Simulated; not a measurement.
# Ga2S2Zr2, a composed functional: a self-consistent calculation at fixed positions

Program: an electronic-structure code (development build), plane waves with its own PAW datasets. The cell is a known structure type with other elements put in, then strained and with its atoms displaced. It was generated, and needn't be a real material.

## Input

Lengths are in Å, energies in eV and positions fractional. Keys for the starting density, mixing and convergence are left out.

```yaml
crystal:
  lattice:
    - [3.470043, -0.003042, -0.007516]
    - [-0.003042, 3.639685, 0.04584]
    - [-0.017081, 0.104182, 8.176197]
  atoms:
    - { symbol: Ga, position: [0.003561, 0.004692, 0.999202] }
    - { symbol: Ga, position: [0.49665, 0.510568, 0.000476] }
    - { symbol: S, position: [0.003684, 0.496572, 0.61438] }
    - { symbol: S, position: [0.50151, 0.996902, 0.388057] }
    - { symbol: Zr, position: [0.000317, 0.497447, 0.266278] }
    - { symbol: Zr, position: [0.499251, 0.017648, 0.723276] }
kpoints:
  mp_grid: { grid: [5, 5, 3], shift: [0.0, 0.5, 0.5] }
magnetization:
  spin_polarized: false
scf:
  occupations: { method: fermi_dirac }
  lower_state_search: "off"
hamiltonian:
  pseudopotentials: { kind: paw }
  xc: { exchange: r2scan, correlation: pbe }
basis:
  ecutwfc: 500
```

## Result

- Free energy: -17787.6091 eV per cell, -2964.6015 eV per atom (its zero depends on the PAW datasets)
- Energy extrapolated to zero smearing: -17787.5724 eV per cell
- Valence electrons: 62
- k-points at the start of the run: 38
- Spin: not polarised

Electrons near each atom are the smooth valence density's integral over a sphere (radii in Å: Ga 1.40, S 1.32, Zr 1.40). The spheres may overlap, only waves up to 11 Å⁻¹ are summed, and the values aren't ionic charges.

| Atom | Electrons |
|---|---|
| Ga 1 | 12.45 |
| Ga 2 | 12.46 |
| S 3 | 5.54 |
| S 4 | 5.52 |
| Zr 5 | 9.96 |
| Zr 6 | 9.97 |

Long-wave Fourier components of the smooth valence density, as its integral over the cell times exp(-iG·r), in electrons:

| h k l | d, Å | Re | Im |
|---|---|---|---|
| 0 0 1 | 8.174 | 13.5 | -0.01 |
| 0 0 2 | 4.087 | 6.98 | -0.97 |
| 0 1 0 | 3.639 | -0.03 | -0.56 |
| 1 0 0 | 3.470 | 0.00 | -0.52 |
| 0 1 1 | 3.356 | 0.27 | 9.57 |
| 0 1 -1 | 3.293 | -1.14 | -8.40 |
| 1 0 -1 | 3.199 | 0.36 | 8.18 |
| 1 0 1 | 3.189 | 0.53 | -8.91 |
| 0 1 2 | 2.753 | 0.02 | 2.86 |
| 0 0 3 | 2.725 | 23.4 | 0.37 |
| 0 1 -2 | 2.684 | 0.55 | -0.80 |
| 1 0 -2 | 2.651 | -0.16 | 1.00 |
| 1 0 2 | 2.640 | -0.31 | -1.65 |
| 1 -1 0 | 2.513 | 3.45 | 0.46 |

This state isn't known to be the ground state.
